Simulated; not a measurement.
# Pr2O6Co2, a composed functional: a self-consistent calculation at fixed positions

Program: an electronic-structure code (development build), plane waves with its own PAW datasets. The cell is strained, with displaced atoms. It was generated, and needn't be a real material.

## Input

Lengths are in Å, energies in eV and positions fractional. Keys for the starting density, mixing and convergence are left out.

```yaml
crystal:
  lattice:
    - [3.80864, -0.000218, -3.813467]
    - [-0.004415, 3.822881, -0.004197]
    - [3.812526, -0.008612, 3.817353]
  atoms:
    - { symbol: Pr, position: [0.971338, 0.002172, 0.005325] }
    - { symbol: Pr, position: [0.506563, 0.981866, 0.48571] }
    - { symbol: O, position: [0.263331, 0.553026, 0.2513] }
    - { symbol: O, position: [0.701648, 0.471818, 0.723725] }
    - { symbol: O, position: [0.268723, 0.46363, 0.750508] }
    - { symbol: O, position: [0.746385, 0.481819, 0.264589] }
    - { symbol: O, position: [0.029907, 0.999042, 0.46331] }
    - { symbol: O, position: [0.519632, 0.007632, 0.050261] }
    - { symbol: Co, position: [0.011399, 0.501672, 0.490521] }
    - { symbol: Co, position: [0.489997, 0.480354, 0.01406] }
kpoints:
  mp_grid: { grid: [4, 5, 4], shift: [0.5, 0.5, 0.5] }
magnetization:
  spin_polarized: false
scf:
  occupations: { method: fermi_dirac, width: 0.0595 }
  lower_state_search: "off"
hamiltonian:
  pseudopotentials: { kind: paw }
  xc: { exchange: rpbe, correlation: lyp }
basis:
  ecutwfc: 420
```

## Result

- Free energy: -27563.3222 eV per cell, -2756.3322 eV per atom (its zero depends on the PAW datasets)
- Energy extrapolated to zero smearing: -27563.1070 eV per cell
- Valence electrons: 96
- k-points at the start of the run: 40
- Spin: not polarised

Electrons near each atom are the smooth valence density's integral over a sphere (radii in Å: Pr 1.40, O 0.95, Co 1.39). The spheres may overlap, only waves up to 11 Å⁻¹ are summed, and the values aren't ionic charges.

| Atom | Electrons |
|---|---|
| Pr 1 | 10.33 |
| Pr 2 | 10.38 |
| O 3 | 5.77 |
| O 4 | 5.68 |
| O 5 | 5.70 |
| O 6 | 5.75 |
| O 7 | 5.72 |
| O 8 | 5.76 |
| Co 9 | 17.68 |
| Co 10 | 18.18 |

Long-wave Fourier components of the smooth valence density, as its integral over the cell times exp(-iG·r), in electrons:

| h k l | d, Å | Re | Im |
|---|---|---|---|
| 0 0 1 | 5.395 | -1.63 | -6.48 |
| 1 0 0 | 5.390 | -3.13 | -0.47 |
| 0 1 0 | 3.823 | -22.4 | -2.00 |
| 1 0 -1 | 3.815 | -22.4 | 1.76 |
| 1 0 1 | 3.811 | -22.0 | 1.13 |
| 0 1 -1 | 3.124 | -1.46 | -1.05 |
| 1 -1 0 | 3.118 | 0.46 | 1.17 |
| 1 1 0 | 3.118 | 3.89 | 4.04 |
| 0 1 1 | 3.115 | 4.01 | -3.98 |
| 1 1 -1 | 2.704 | 24.9 | 5.35 |
| 1 -1 1 | 2.702 | 24.9 | 4.59 |
| 1 -1 -1 | 2.698 | 24.8 | -2.76 |
| 0 0 2 | 2.698 | 23.4 | -1.28 |
| 1 1 1 | 2.696 | 23.9 | 4.21 |

This state isn't known to be the ground state.
